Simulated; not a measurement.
# Cs3AlF6, r2SCAN: a self-consistent calculation at fixed positions

Program: an electronic-structure code (development build), plane waves with its own PAW datasets. The cell is strained, with displaced atoms. It was generated, and needn't be a real material.

## Input

Lengths are in Å, energies in eV and positions fractional. Keys for the starting density, mixing and convergence are left out.

```yaml
crystal:
  lattice:
    - [-0.121006, 4.581676, 4.566933]
    - [4.586858, -0.118178, 4.564104]
    - [4.394345, 4.386335, 0.074335]
  atoms:
    - { symbol: Cs, position: [0.246248, 0.239244, 0.260231] }
    - { symbol: Cs, position: [0.749832, 0.750478, 0.745639] }
    - { symbol: Cs, position: [0.997903, 0.999644, 0.002275] }
    - { symbol: Al, position: [0.489338, 0.503352, 0.502353] }
    - { symbol: F, position: [0.314124, 0.679993, 0.305158] }
    - { symbol: F, position: [0.310142, 0.689874, 0.694535] }
    - { symbol: F, position: [0.693824, 0.313467, 0.673266] }
    - { symbol: F, position: [0.696346, 0.30949, 0.30074] }
    - { symbol: F, position: [0.298196, 0.304274, 0.707841] }
    - { symbol: F, position: [0.686068, 0.696591, 0.312969] }
kpoints:
  mp_grid: { grid: [4, 4, 4], shift: [0.0, 0.0, 0.0] }
magnetization:
  spin_polarized: false
scf:
  occupations: { method: fermi_dirac }
  lower_state_search: "off"
hamiltonian:
  pseudopotentials: { kind: paw }
  xc: r2scan
basis:
  ecutwfc: 500
```

## Result

- Free energy: -22472.8260 eV per cell, -2247.2826 eV per atom (its zero depends on the PAW datasets)
- Energy extrapolated to zero smearing: -22472.8260 eV per cell
- Valence electrons: 72
- k-points at the start of the run: 36
- Spin: not polarised

Electrons near each atom are the smooth valence density's integral over a sphere (radii in Å: Cs 1.40, Al 1.40, F 0.96). The spheres may overlap, only waves up to 11 Å⁻¹ are summed, and the values aren't ionic charges.

| Atom | Electrons |
|---|---|
| Cs 1 | 6.68 |
| Cs 2 | 6.68 |
| Cs 3 | 6.74 |
| Al 4 | 6.04 |
| F 5 | 6.83 |
| F 6 | 6.82 |
| F 7 | 6.83 |
| F 8 | 6.80 |
| F 9 | 6.81 |
| F 10 | 6.81 |

Long-wave Fourier components of the smooth valence density, as its integral over the cell times exp(-iG·r), in electrons:

| h k l | d, Å | Re | Im |
|---|---|---|---|
| 1 0 0 | 5.363 | -9.44 | 0.01 |
| 0 1 0 | 5.359 | -9.72 | -0.06 |
| 1 1 1 | 5.177 | -9.55 | -0.22 |
| 0 0 1 | 5.065 | -9.97 | -0.20 |
| 0 1 1 | 4.543 | 11.9 | -0.16 |
| 1 0 1 | 4.535 | 12.7 | -0.55 |
| 1 1 0 | 4.527 | 11.8 | -1.10 |
| 1 -1 0 | 3.326 | 6.24 | 1.12 |
| 1 2 1 | 3.234 | 4.87 | 1.58 |
| 2 1 1 | 3.233 | 5.22 | -0.52 |
| 1 0 -1 | 3.180 | 4.24 | -1.44 |
| 0 1 -1 | 3.176 | 5.24 | 0.04 |
| 1 1 2 | 3.104 | 4.61 | -2.09 |
| 0 2 1 | 2.800 | 3.65 | -0.04 |

This state isn't known to be the ground state.
